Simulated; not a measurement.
# Au2Se6Ta2, r2SCAN: a self-consistent calculation at fixed positions

Program: an electronic-structure code (development build), plane waves with its own PAW datasets. The cell is a known structure type with other elements put in, then strained and with its atoms displaced. It was generated, and needn't be a real material.

## Input

Lengths are in Å, energies in eV and positions fractional. Keys for the starting density, mixing and convergence are left out.

```yaml
crystal:
  lattice:
    - [3.507408, 0.004437, -0.011228]
    - [1.744462, -7.377179, 0.007414]
    - [0.025775, 0.014359, -8.14869]
  atoms:
    - { symbol: Au, position: [0.98628, 0.009111, 0.761976] }
    - { symbol: Au, position: [0.004504, 0.003559, 0.245106] }
    - { symbol: Se, position: [0.890023, 0.22541, 0.011521] }
    - { symbol: Se, position: [0.112655, 0.788514, 0.52343] }
    - { symbol: Se, position: [0.66059, 0.650476, 0.845031] }
    - { symbol: Se, position: [0.338994, 0.341338, 0.328063] }
    - { symbol: Ta, position: [0.255791, 0.482867, 0.010704] }
    - { symbol: Ta, position: [0.724939, 0.523535, 0.514303] }
    - { symbol: Se, position: [0.669283, 0.660756, 0.189453] }
    - { symbol: Se, position: [0.338894, 0.337368, 0.685111] }
kpoints:
  mp_grid: { grid: [5, 3, 3], shift: [0.0, 0.5, 0.0] }
magnetization:
  spin_polarized: false
scf:
  occupations: { method: fermi_dirac, width: 0.1306 }
  lower_state_search: "off"
hamiltonian:
  pseudopotentials: { kind: paw }
  xc: r2scan
basis:
  ecutwfc: 500
```

## Result

- Free energy: -79089.2050 eV per cell, -7908.9205 eV per atom (its zero depends on the PAW datasets)
- Energy extrapolated to zero smearing: -79089.1730 eV per cell
- Valence electrons: 160
- k-points at the start of the run: 23
- Spin: not polarised

Electrons near each atom are the smooth valence density's integral over a sphere (radii in Å: Au 1.40, Se 1.40, Ta 1.40). The spheres may overlap, only waves up to 11 Å⁻¹ are summed, and the values aren't ionic charges.

| Atom | Electrons |
|---|---|
| Au 1 | 17.78 |
| Au 2 | 17.74 |
| Se 3 | 15.29 |
| Se 4 | 15.18 |
| Se 5 | 15.24 |
| Se 6 | 15.13 |
| Ta 7 | 11.28 |
| Ta 8 | 11.13 |
| Se 9 | 15.16 |
| Se 10 | 15.15 |

Long-wave Fourier components of the smooth valence density, as its integral over the cell times exp(-iG·r), in electrons:

| h k l | d, Å | Re | Im |
|---|---|---|---|
| 0 0 1 | 8.149 | 3.00 | 0.35 |
| 0 1 0 | 7.379 | -14.2 | -1.71 |
| 0 1 -1 | 5.479 | 0.01 | -9.00 |
| 0 1 1 | 5.460 | -0.85 | -8.62 |
| 0 0 2 | 4.074 | -16.7 | -2.56 |
| 0 2 0 | 3.690 | 0.63 | -1.40 |
| 0 1 -2 | 3.572 | -22.8 | 2.99 |
| 0 1 2 | 3.561 | -21.3 | 1.96 |
| 1 0 0 | 3.414 | 17.9 | 0.78 |
| 1 1 0 | 3.410 | 23.4 | -1.29 |
| 0 2 -1 | 3.366 | 1.73 | -24.8 |
| 0 2 1 | 3.357 | 0.48 | -24.1 |
| 1 0 1 | 3.157 | 2.81 | 18.4 |
| 1 1 1 | 3.152 | -2.23 | -16.5 |

This state isn't known to be the ground state.
